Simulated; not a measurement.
# PPb, LDA: a self-consistent calculation at fixed positions

Program: an electronic-structure code (development build), plane waves with its own PAW datasets. The system is an isolated atom, molecule or cluster in a periodic box.

## Input

Lengths are in Å, energies in eV and positions fractional. Keys for the starting density, mixing and convergence are left out.

```yaml
crystal:
  lattice:
    - [10.360302, 0.0, 0.0]
    - [0.0, 10.360302, 0.0]
    - [0.0, 0.0, 10.360302]
  atoms:
    - { symbol: P, position: [0.5, 0.5, 0.372168156], spin: 1.0 }
    - { symbol: Pb, position: [0.5, 0.5, 0.627831844] }
kpoints:
  mp_grid: { grid: [1, 1, 1], shift: [0.0, 0.0, 0.0] }
magnetization:
  spin_polarized: true
scf:
  occupations: { method: fermi_dirac }
hamiltonian:
  pseudopotentials: { kind: paw }
  xc: lda
basis:
  ecutwfc: 420
```

## Result

- Free energy: -12323.6114 eV per cell, -6161.8057 eV per atom (its zero depends on the PAW datasets)
- Energy extrapolated to zero smearing: -12323.5365 eV per cell
- Valence electrons: 19
- k-points at the start of the run: 1
- Spin: collinear
- Total spin moment of the cell: about 1.0 μB

Electrons near each atom are the smooth valence density's integral over a sphere (radii in Å: P 1.39, Pb 1.40). The spheres may overlap, only waves up to 11 Å⁻¹ are summed, and the values aren't ionic charges. The spin moments are the program's own, from other spheres that don't overlap.

| Atom | Electrons | Spin moment, μB |
|---|---|---|
| P 1 | 3.94 | 0.48 |
| Pb 2 | 11.90 | 0.01 |

Long-wave Fourier components of the smooth valence density, as its integral over the cell times exp(-iG·r), in electrons:

| h k l | d, Å | Re | Im |
|---|---|---|---|
| 0 0 1 | 10.360 | -12.3 | 5.83 |
| 0 1 0 | 10.360 | -17.7 | 0.00 |
| 1 0 0 | 10.360 | -17.7 | 0.00 |
| 0 1 1 | 7.326 | 11.5 | -5.65 |
| 0 1 -1 | 7.326 | 11.5 | 5.65 |
| 1 0 1 | 7.326 | 11.5 | -5.65 |
| 1 0 -1 | 7.326 | 11.5 | 5.65 |
| 1 1 0 | 7.326 | 16.5 | 0.00 |
| 1 -1 0 | 7.326 | 16.5 | 0.00 |
| 1 1 1 | 5.981 | -10.7 | 5.48 |
| 1 1 -1 | 5.981 | -10.7 | -5.48 |
| 1 -1 1 | 5.981 | -10.7 | 5.48 |
| 1 -1 -1 | 5.981 | -10.7 | -5.48 |
| 0 0 2 | 5.180 | -0.39 | -7.18 |

This state isn't known to be the ground state.
